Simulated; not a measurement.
# Cu2CaGd2, a composed functional: a self-consistent calculation at fixed positions

Program: an electronic-structure code (development build), plane waves with its own PAW datasets. The cell is a known structure type with other elements put in, then strained and with its atoms displaced. It was generated, and needn't be a real material.

## Input

Lengths are in Å, energies in eV and positions fractional. Keys for the starting density, mixing and convergence are left out.

```yaml
crystal:
  lattice:
    - [2.065136, 3.765498, -0.000566]
    - [-2.094779, 3.782612, 0.046614]
    - [-0.078111, 0.044016, 6.954409]
  atoms:
    - { symbol: Cu, position: [0.335646, 0.329045, 0.385687], spin: 1.0 }
    - { symbol: Cu, position: [0.68156, 0.660176, 0.611795], spin: -1.0 }
    - { symbol: Ca, position: [0.995951, 0.02099, 0.002494] }
    - { symbol: Gd, position: [0.340432, 0.337747, 0.741773], spin: 7.0 }
    - { symbol: Gd, position: [0.644005, 0.680812, 0.248865], spin: -7.0 }
kpoints:
  mp_grid: { grid: [3, 3, 2], shift: [0, 0, 0] }
magnetization:
  spin_polarized: true
scf:
  occupations: { method: fermi_dirac }
hamiltonian:
  pseudopotentials: { kind: paw }
  xc:
    exchange: pbe
    correlation: pbe
    exx: { coeff: 0.458, omega: 0.335 }
basis:
  ecutwfc: 420
```

## Result

The hybrid ran on the mesh above. Its free energy and density were then corrected to a 5×5×3 mesh, by adding the change that a PBE run showed between the two meshes.

- Free energy: -33735.3980 eV per cell, -6747.0796 eV per atom (its zero depends on the PAW datasets)
- Valence electrons: 84
- k-points at the start of the run: 10
- Spin: collinear
- Total spin moment of the cell: about 0.0 μB

Electrons near each atom are the smooth valence density's integral over a sphere (radii in Å: Cu 1.40, Ca 1.40, Gd 1.40). The spheres may overlap, only waves up to 11 Å⁻¹ are summed, and the values aren't ionic charges. The spin moments are the program's own, from other spheres that don't overlap.

| Atom | Electrons | Spin moment, μB |
|---|---|---|
| Cu 1 | 18.80 | -0.03 |
| Cu 2 | 18.79 | 0.03 |
| Ca 3 | 8.67 | -0.01 |
| Gd 4 | 15.96 | 7.16 |
| Gd 5 | 15.97 | -7.19 |

Long-wave Fourier components of the smooth valence density, as its integral over the cell times exp(-iG·r), in electrons:

| h k l | d, Å | Re | Im |
|---|---|---|---|
| 0 0 1 | 6.953 | -19.4 | -0.38 |
| 1 1 0 | 3.774 | -21.3 | -0.26 |
| 0 1 0 | 3.655 | -21.0 | -0.73 |
| 1 0 0 | 3.631 | -22.1 | 0.29 |
| 0 0 2 | 3.476 | -12.2 | -1.47 |
| 1 1 1 | 3.334 | 15.2 | -1.48 |
| 1 1 -1 | 3.300 | 21.3 | -1.19 |
| 0 1 1 | 3.270 | 20.1 | -1.67 |
| 1 0 -1 | 3.236 | 16.3 | -1.85 |
| 0 1 -1 | 3.201 | 15.3 | 1.74 |
| 1 0 1 | 3.200 | 16.9 | 1.78 |
| 1 1 2 | 2.573 | -11.4 | -0.12 |
| 0 1 2 | 2.552 | 33.3 | 0.29 |
| 1 1 -2 | 2.541 | 32.2 | -1.56 |

This state isn't known to be the ground state.
